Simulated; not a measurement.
# Sn2Ag2La2, a composed functional: a self-consistent calculation at fixed positions

Program: an electronic-structure code (development build), plane waves with its own PAW datasets. The cell is a known structure type with other elements put in, at an estimated volume. It was generated, and needn't be a real material.

## Input

Lengths are in Å, energies in eV and positions fractional. Keys for the starting density, mixing and convergence are left out.

```yaml
crystal:
  lattice:
    - [2.360342, 4.088232, 0.0]
    - [-2.360342, 4.088232, 0.0]
    - [0.0, 0.0, 8.177499]
  atoms:
    - { symbol: Sn, position: [0.3333, 0.3334, 0.4582] }
    - { symbol: Sn, position: [0.6666, 0.6667, 0.9582] }
    - { symbol: Ag, position: [0.3333, 0.3334, 0.0014] }
    - { symbol: Ag, position: [0.6666, 0.6667, 0.5014] }
    - { symbol: La, position: [0.0, 0.0, 0.25] }
    - { symbol: La, position: [0.0, 0.0, 0.75] }
kpoints:
  mp_grid: { grid: [5, 5, 3], shift: [0.0, 0.0, 0.0] }
magnetization:
  spin_polarized: false
scf:
  occupations: { method: fermi_dirac }
  lower_state_search: "off"
hamiltonian:
  pseudopotentials: { kind: paw }
  xc: { exchange: { rpw86: 0.11, rpbe: 0.89 }, correlation: pbe }
basis:
  ecutwfc: 420
```

## Result

- Free energy: -39813.3544 eV per cell, -6635.5591 eV per atom (its zero depends on the PAW datasets)
- Energy extrapolated to zero smearing: -39813.3337 eV per cell
- Valence electrons: 88
- k-points at the start of the run: 24
- Spin: not polarised

Electrons near each atom are the smooth valence density's integral over a sphere (radii in Å: Sn 1.40, Ag 1.40, La 1.40). The spheres may overlap, only waves up to 11 Å⁻¹ are summed, and the values aren't ionic charges.

| Atom | Electrons |
|---|---|
| Sn 1 | 12.43 |
| Sn 2 | 12.43 |
| Ag 3 | 18.17 |
| Ag 4 | 18.17 |
| La 5 | 8.18 |
| La 6 | 8.18 |

Long-wave Fourier components of the smooth valence density, as its integral over the cell times exp(-iG·r), in electrons:

| h k l | d, Å | Re | Im |
|---|---|---|---|
| 0 0 2 | 4.089 | 35.7 | 9.81 |
| 0 1 0 | 4.088 | -13.2 | 0.01 |
| 1 0 0 | 4.088 | -13.2 | -0.01 |
| 1 1 0 | 4.088 | -13.2 | 0.00 |
| 0 1 1 | 3.657 | -4.57 | -8.78 |
| 0 1 -1 | 3.657 | 4.57 | -8.78 |
| 1 0 1 | 3.657 | -4.57 | -8.78 |
| 1 0 -1 | 3.657 | 4.57 | -8.78 |
| 1 1 1 | 3.657 | 4.57 | 8.78 |
| 1 1 -1 | 3.657 | -4.57 | 8.78 |
| 0 1 2 | 2.891 | -26.5 | -3.75 |
| 0 1 -2 | 2.891 | -26.5 | 3.76 |
| 1 0 2 | 2.891 | -26.5 | -3.76 |
| 1 0 -2 | 2.891 | -26.5 | 3.75 |

This state isn't known to be the ground state.
